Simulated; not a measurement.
# In8O15CoCd4, PBE: a self-consistent calculation at fixed positions

Program: an electronic-structure code (development build), plane waves with its own PAW datasets. The cell is a crystal's, with a point defect. It was generated, and needn't be a real material.

## Input

Lengths are in Å, energies in eV and positions fractional. Keys for the starting density, mixing and convergence are left out.

```yaml
crystal:
  lattice:
    - [-4.583717, 8.975094, 4.386737]
    - [4.641818, -0.058347, 4.561532]
    - [4.601428, 4.505381, -0.017957]
  atoms:
    - { symbol: In, position: [0.312282, 0.926105, 0.632707] }
    - { symbol: In, position: [0.809954, 0.439889, 0.621429] }
    - { symbol: In, position: [0.063194, 0.689112, 0.627983] }
    - { symbol: In, position: [0.56306, 0.181487, 0.621544] }
    - { symbol: In, position: [0.318916, 0.940782, 0.122577] }
    - { symbol: In, position: [0.808931, 0.430418, 0.13037] }
    - { symbol: In, position: [0.315857, 0.439485, 0.615843] }
    - { symbol: In, position: [0.81391, 0.929913, 0.624953] }
    - { symbol: O, position: [0.435923, 0.295608, 0.864927] }
    - { symbol: O, position: [0.931995, 0.796262, 0.861212] }
    - { symbol: O, position: [0.425584, 0.803732, 0.381234] }
    - { symbol: O, position: [0.92278, 0.306666, 0.376565] }
    - { symbol: O, position: [0.433924, 0.29399, 0.405398] }
    - { symbol: O, position: [0.935452, 0.802213, 0.403421] }
    - { symbol: O, position: [0.196885, 0.038761, 0.382021] }
    - { symbol: O, position: [0.689981, 0.535941, 0.385558] }
    - { symbol: O, position: [0.204558, 0.074968, 0.860896] }
    - { symbol: Co, position: [0.701199, 0.563211, 0.866726] }
    - { symbol: O, position: [0.193533, 0.577954, 0.383469] }
    - { symbol: O, position: [0.696342, 0.07472, 0.384387] }
    - { symbol: O, position: [0.434889, 0.845947, 0.859805] }
    - { symbol: O, position: [0.934204, 0.32956, 0.865104] }
    - { symbol: O, position: [0.18908, 0.574978, 0.845374] }
    - { symbol: O, position: [0.690654, 0.071297, 0.841394] }
    - { symbol: Cd, position: [0.002823, 0.00391, 0.992975] }
    - { symbol: Cd, position: [0.505057, 0.499947, 0.998084] }
    - { symbol: Cd, position: [0.125103, 0.380379, 0.244505] }
    - { symbol: Cd, position: [0.623713, 0.879174, 0.253632] }
kpoints:
  mp_grid: { grid: [2, 3, 4], shift: [0.5, 0.5, 0.5] }
magnetization:
  spin_polarized: false
scf:
  occupations: { method: fermi_dirac }
  lower_state_search: "off"
hamiltonian:
  pseudopotentials: { kind: paw }
  xc: pbe
basis:
  ecutwfc: 420
```

## Result

- Free energy: -91428.7778 eV per cell, -3265.3135 eV per atom (its zero depends on the PAW datasets)
- Energy extrapolated to zero smearing: -91428.6323 eV per cell
- Valence electrons: 291
- k-points at the start of the run: 12
- Spin: not polarised

Electrons near each atom are the smooth valence density's integral over a sphere (radii in Å: In 1.40, O 0.95, Co 1.39, Cd 1.40). The spheres may overlap, only waves up to 11 Å⁻¹ are summed, and the values aren't ionic charges.

| Atom | Electrons |
|---|---|
| In 1 | 11.67 |
| In 2 | 11.83 |
| In 3 | 11.70 |
| In 4 | 11.75 |
| In 5 | 11.69 |
| In 6 | 11.92 |
| In 7 | 11.66 |
| In 8 | 11.92 |
| O 9 | 5.68 |
| O 10 | 5.68 |
| O 11 | 5.71 |
| O 12 | 5.69 |
| O 13 | 5.68 |
| O 14 | 5.67 |
| O 15 | 5.67 |
| O 16 | 5.67 |
| O 17 | 5.68 |
| Co 18 | 17.89 |
| O 19 | 5.68 |
| O 20 | 5.71 |
| O 21 | 5.70 |
| O 22 | 5.65 |
| O 23 | 5.70 |
| O 24 | 5.66 |
| Cd 25 | 18.94 |
| Cd 26 | 19.21 |
| Cd 27 | 18.92 |
| Cd 28 | 18.96 |

Long-wave Fourier components of the smooth valence density, as its integral over the cell times exp(-iG·r), in electrons:

| h k l | d, Å | Re | Im |
|---|---|---|---|
| 1 0 0 | 10.375 | -4.61 | 10.9 |
| 0 1 1 | 5.544 | -10.6 | -4.84 |
| 0 1 0 | 5.524 | -8.55 | 3.87 |
| 1 0 1 | 5.476 | -7.79 | 4.19 |
| 1 -1 0 | 5.323 | 4.02 | -8.36 |
| 0 0 1 | 5.261 | 5.34 | 8.85 |
| 1 1 1 | 5.231 | 5.57 | -9.90 |
| 2 0 0 | 5.188 | -7.88 | -6.58 |
| 1 -1 -1 | 4.607 | -2.78 | -11.8 |
| 1 1 0 | 4.526 | -0.90 | -9.71 |
| 2 0 1 | 4.510 | 0.39 | -10.5 |
| 2 -1 0 | 4.211 | 6.76 | 9.91 |
| 1 0 -1 | 4.171 | 5.13 | 6.62 |
| 2 1 1 | 4.113 | 5.58 | 9.77 |

This state isn't known to be the ground state.
